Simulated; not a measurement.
# Si2Ru2Cl, PBE: a self-consistent calculation at fixed positions

Program: an electronic-structure code (development build), plane waves with its own PAW datasets. The cell is a known structure type with other elements put in, then strained and with its atoms displaced. It was generated, and needn't be a real material.

## Input

Lengths are in Å, energies in eV and positions fractional. Keys for the starting density, mixing and convergence are left out.

```yaml
crystal:
  lattice:
    - [-0.000412, 4.219926, -0.062805]
    - [4.295958, -0.000412, 0.026971]
    - [2.116448, 2.182701, -4.87053]
  atoms:
    - { symbol: Si, position: [0.377386, 0.352624, 0.252709] }
    - { symbol: Si, position: [0.650612, 0.607066, 0.757098] }
    - { symbol: Ru, position: [0.759135, 0.253048, 0.491442] }
    - { symbol: Ru, position: [0.243429, 0.749477, 0.505497] }
    - { symbol: Cl, position: [0.011308, 0.946798, 0.003283] }
kpoints:
  mp_grid: { grid: [5, 5, 4], shift: [0.5, 0.0, 0.0] }
magnetization:
  spin_polarized: false
scf:
  occupations: { method: fermi_dirac }
  lower_state_search: "off"
hamiltonian:
  pseudopotentials: { kind: paw }
  xc: pbe
basis:
  ecutwfc: 420
```

## Result

- Free energy: -14107.8511 eV per cell, -2821.5702 eV per atom (its zero depends on the PAW datasets)
- Energy extrapolated to zero smearing: -14107.7630 eV per cell
- Valence electrons: 47
- k-points at the start of the run: 51
- Spin: not polarised

Electrons near each atom are the smooth valence density's integral over a sphere (radii in Å: Si 1.40, Ru 1.40, Cl 1.28). The spheres may overlap, only waves up to 11 Å⁻¹ are summed, and the values aren't ionic charges.

| Atom | Electrons |
|---|---|
| Si 1 | 3.68 |
| Si 2 | 3.63 |
| Ru 3 | 15.15 |
| Ru 4 | 15.17 |
| Cl 5 | 6.04 |

Long-wave Fourier components of the smooth valence density, as its integral over the cell times exp(-iG·r), in electrons:

| h k l | d, Å | Re | Im |
|---|---|---|---|
| 0 0 1 | 4.851 | -20.6 | -0.36 |
| 0 1 0 | 3.946 | 1.53 | 1.16 |
| 1 0 1 | 3.912 | 1.63 | -0.07 |
| 0 1 1 | 3.909 | 0.94 | 1.14 |
| 1 0 0 | 3.827 | 3.40 | -0.13 |
| 1 1 1 | 3.010 | -13.9 | 0.97 |
| 1 -1 0 | 3.010 | -14.1 | -1.87 |
| 1 0 2 | 2.604 | 3.00 | -0.47 |
| 0 1 -1 | 2.599 | 4.50 | 1.12 |
| 1 -1 1 | 2.593 | 19.2 | -0.96 |
| 1 1 2 | 2.572 | 19.2 | 0.63 |
| 0 1 2 | 2.568 | 4.79 | 0.91 |
| 1 1 0 | 2.543 | 18.6 | 0.43 |
| 1 0 -1 | 2.530 | 2.01 | -0.19 |

This state isn't known to be the ground state.
